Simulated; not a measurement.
# S6PdTa2, PBE with spin-orbit coupling: a self-consistent calculation at fixed positions

Program: an electronic-structure code (development build), plane waves with its own PAW datasets. The cell matches entry 4344384 of the Crystallography Open Database, at 1.048 times its volume per atom.

## Input

Lengths are in Å, energies in eV and positions fractional. Keys for the starting density, mixing and convergence are left out.

```yaml
crystal:
  lattice:
    - [0.0, 3.323896, 0.0]
    - [5.986975, -1.661948, 0.0]
    - [-1.597563, 1.661948, -9.128676]
  atoms:
    - { symbol: S, position: [0.01129, 0.78154, 0.75896] }
    - { symbol: S, position: [0.98871, 0.21846, 0.24104] }
    - { symbol: Pd, position: [0.0, 0.0, 0.0] }
    - { symbol: S, position: [0.78096, 0.68914, 0.12722] }
    - { symbol: S, position: [0.21904, 0.31086, 0.87278] }
    - { symbol: Ta, position: [0.31514, 0.92395, 0.29367] }
    - { symbol: Ta, position: [0.68486, 0.07605, 0.70633] }
    - { symbol: S, position: [0.34127, 0.22245, 0.53991] }
    - { symbol: S, position: [0.65873, 0.77755, 0.46009] }
kpoints:
  mp_grid: { grid: [6, 3, 2], shift: [0.0, 0.0, 0.5] }
magnetization:
  noncollinear: true
  spin_orbit: true
scf:
  occupations: { method: cold, width: 0.1523 }
hamiltonian:
  pseudopotentials: { kind: paw_fr }
  xc: pbe
basis:
  ecutwfc: 420
```

## Result

- Free energy: -32304.4213 eV per cell, -3589.3801 eV per atom (its zero depends on the PAW datasets)
- Energy extrapolated to zero smearing: -32304.4161 eV per cell
- Valence electrons: 80
- k-points at the start of the run: 18
- Spin: spinor wavefunctions, with every site's spin moment under 0.01 μB

Electrons near each atom are the smooth valence density's integral over a sphere (radii in Å: S 1.32, Pd 1.40, Ta 1.40). The spheres may overlap, only waves up to 11 Å⁻¹ are summed, and the values aren't ionic charges.

| Atom | Electrons |
|---|---|
| S 1 | 5.36 |
| S 2 | 5.36 |
| Pd 3 | 17.42 |
| S 4 | 5.38 |
| S 5 | 5.38 |
| Ta 6 | 11.15 |
| Ta 7 | 11.15 |
| S 8 | 5.37 |
| S 9 | 5.37 |

Long-wave Fourier components of the smooth valence density, as its integral over the cell times exp(-iG·r), in electrons:

| h k l | d, Å | Re | Im |
|---|---|---|---|
| 0 0 1 | 9.129 | 8.24 | 0.00 |
| 0 1 0 | 5.897 | 34.5 | 0.00 |
| 0 1 -1 | 5.396 | -1.56 | 0.00 |
| 0 1 1 | 4.605 | 14.4 | 0.00 |
| 0 0 2 | 4.564 | -2.31 | 0.00 |
| 0 1 -2 | 3.954 | 2.27 | 0.00 |
| 0 1 2 | 3.341 | -0.14 | 0.00 |
| 1 0 0 | 3.177 | 10.3 | 0.00 |
| 1 -1 1 | 3.177 | 10.3 | 0.00 |
| 1 0 1 | 3.127 | 11.0 | 0.00 |
| 1 -1 0 | 3.127 | 11.0 | 0.00 |
| 0 0 3 | 3.043 | 12.7 | 0.00 |
| 0 2 -1 | 2.959 | 5.16 | 0.00 |
| 0 2 0 | 2.949 | 5.81 | 0.00 |

This state isn't known to be the ground state.
